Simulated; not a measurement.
# Zr2Cl8, r2SCAN: a self-consistent calculation at fixed positions

Program: an electronic-structure code (development build), plane waves with its own PAW datasets. The cell is a known structure type with other elements put in, at an estimated volume. It was generated, and needn't be a real material.

## Input

Lengths are in Å, energies in eV and positions fractional. Keys for the starting density, mixing and convergence are left out.

```yaml
crystal:
  lattice:
    - [6.231702, 0.0, 0.0]
    - [0.0, 7.265887, 0.0]
    - [-1.99316, 0.0, 5.77218]
  atoms:
    - { symbol: Zr, position: [0.5, 0.33737, 0.25] }
    - { symbol: Zr, position: [0.5, 0.66263, 0.75] }
    - { symbol: Cl, position: [0.2742, 0.6063, 0.0029] }
    - { symbol: Cl, position: [0.7258, 0.6063, 0.4971] }
    - { symbol: Cl, position: [0.7258, 0.3937, 0.9971] }
    - { symbol: Cl, position: [0.2742, 0.3937, 0.5029] }
    - { symbol: Cl, position: [0.2443, 0.1375, 0.0233] }
    - { symbol: Cl, position: [0.7557, 0.1375, 0.4767] }
    - { symbol: Cl, position: [0.7557, 0.8625, 0.9767] }
    - { symbol: Cl, position: [0.2443, 0.8625, 0.5233] }
kpoints:
  mp_grid: { grid: [3, 3, 3], shift: [0.0, 0.0, 0.0] }
magnetization:
  spin_polarized: false
scf:
  occupations: { method: fermi_dirac }
  lower_state_search: "off"
hamiltonian:
  pseudopotentials: { kind: paw }
  xc: r2scan
basis:
  ecutwfc: 500
```

## Result

- Free energy: -17078.8087 eV per cell, -1707.8809 eV per atom (its zero depends on the PAW datasets)
- Energy extrapolated to zero smearing: -17078.8087 eV per cell
- Valence electrons: 80
- k-points at the start of the run: 10
- Spin: not polarised

Electrons near each atom are the smooth valence density's integral over a sphere (radii in Å: Zr 1.40, Cl 1.28). The spheres may overlap, only waves up to 11 Å⁻¹ are summed, and the values aren't ionic charges.

| Atom | Electrons |
|---|---|
| Zr 1 | 10.20 |
| Zr 2 | 10.20 |
| Cl 3 | 6.32 |
| Cl 4 | 6.32 |
| Cl 5 | 6.32 |
| Cl 6 | 6.32 |
| Cl 7 | 6.29 |
| Cl 8 | 6.29 |
| Cl 9 | 6.29 |
| Cl 10 | 6.29 |

Long-wave Fourier components of the smooth valence density, as its integral over the cell times exp(-iG·r), in electrons:

| h k l | d, Å | Re | Im |
|---|---|---|---|
| 0 1 0 | 7.266 | -13.9 | 0.00 |
| 1 0 0 | 5.890 | -21.6 | 0.00 |
| 1 1 0 | 4.576 | 11.5 | 0.00 |
| 1 -1 0 | 4.576 | 11.5 | 0.00 |
| 0 1 1 | 4.520 | -16.1 | 0.00 |
| 0 1 -1 | 4.520 | 16.1 | 0.00 |
| 1 1 -1 | 4.132 | -16.0 | 0.00 |
| 1 -1 -1 | 4.132 | 16.0 | 0.00 |
| 0 2 0 | 3.633 | -5.23 | 0.00 |
| 1 1 1 | 3.211 | 8.25 | 0.00 |
| 1 -1 1 | 3.211 | -8.25 | 0.00 |
| 1 2 0 | 3.092 | 4.83 | 0.00 |
| 1 -2 0 | 3.092 | 4.83 | 0.00 |
| 0 2 1 | 3.075 | 8.19 | 0.00 |

This state isn't known to be the ground state.
